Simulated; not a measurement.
# V8C4, BLYP: a self-consistent calculation at fixed positions

Program: an electronic-structure code (development build), plane waves with its own PAW datasets. The cell is disordered. It was generated, and needn't be a real material.

## Input

Lengths are in Å, energies in eV and positions fractional. Keys for the starting density, mixing and convergence are left out.

```yaml
crystal:
  lattice:
    - [5.492279, -0.044141, -0.596487]
    - [1.275943, 5.672712, 0.467595]
    - [-0.064135, 0.478233, 4.374765]
  atoms:
    - { symbol: V, position: [0.845268, 0.047064, 0.634344] }
    - { symbol: V, position: [0.258873, 0.859326, 0.988059] }
    - { symbol: V, position: [0.856826, 0.633269, 0.913138] }
    - { symbol: V, position: [0.136078, 0.298447, 0.763924] }
    - { symbol: V, position: [0.715447, 0.486168, 0.414147] }
    - { symbol: V, position: [0.4495, 0.914037, 0.506145] }
    - { symbol: V, position: [0.319737, 0.362003, 0.275704] }
    - { symbol: V, position: [0.055483, 0.706598, 0.429072] }
    - { symbol: C, position: [0.635926, 0.838471, 0.149673] }
    - { symbol: C, position: [0.503989, 0.17948, 0.73975] }
    - { symbol: C, position: [0.101532, 0.120553, 0.221255] }
    - { symbol: C, position: [0.631673, 0.245654, 0.053693] }
kpoints:
  mp_grid: { grid: [4, 3, 4], shift: [0.0, 0.0, 0.0] }
magnetization:
  spin_polarized: false
scf:
  occupations: { method: fermi_dirac }
  lower_state_search: "off"
hamiltonian:
  pseudopotentials: { kind: paw }
  xc: blyp
basis:
  ecutwfc: 420
```

## Result

- Free energy: -24350.0339 eV per cell, -2029.1695 eV per atom (its zero depends on the PAW datasets)
- Energy extrapolated to zero smearing: -24349.8258 eV per cell
- Valence electrons: 120
- k-points at the start of the run: 26
- Spin: not polarised

Electrons near each atom are the smooth valence density's integral over a sphere (radii in Å: V 1.40, C 1.06). The spheres may overlap, only waves up to 11 Å⁻¹ are summed, and the values aren't ionic charges.

| Atom | Electrons |
|---|---|
| V 1 | 12.72 |
| V 2 | 12.79 |
| V 3 | 12.76 |
| V 4 | 12.98 |
| V 5 | 12.67 |
| V 6 | 12.92 |
| V 7 | 12.89 |
| V 8 | 12.70 |
| C 9 | 3.83 |
| C 10 | 4.07 |
| C 11 | 3.77 |
| C 12 | 3.64 |

Long-wave Fourier components of the smooth valence density, as the integral over the cell of the density times exp(-iG·r), in electrons:

| h k l | d, Å | Re | Im |
|---|---|---|---|
| 0 1 0 | 5.583 | 0.92 | 4.26 |
| 1 0 0 | 5.337 | 7.57 | -5.04 |
| 1 1 0 | 4.393 | -13.0 | -1.86 |
| 0 0 1 | 4.268 | -11.9 | 1.12 |
| 0 1 1 | 3.804 | 3.63 | 13.5 |
| 1 0 -1 | 3.640 | 8.89 | -18.0 |
| 1 -1 0 | 3.481 | -2.33 | -11.4 |
| 1 1 1 | 3.110 | 0.81 | -10.0 |
| 1 0 1 | 3.093 | -3.16 | 4.04 |
| 0 1 -1 | 3.089 | -5.33 | -8.69 |
| 1 -1 -1 | 3.085 | 12.9 | -1.98 |
| 1 1 -1 | 3.014 | -5.42 | 0.27 |
| 0 2 0 | 2.792 | -3.19 | 10.1 |
| 1 2 0 | 2.745 | 16.2 | -1.53 |

This state isn't known to be the ground state.
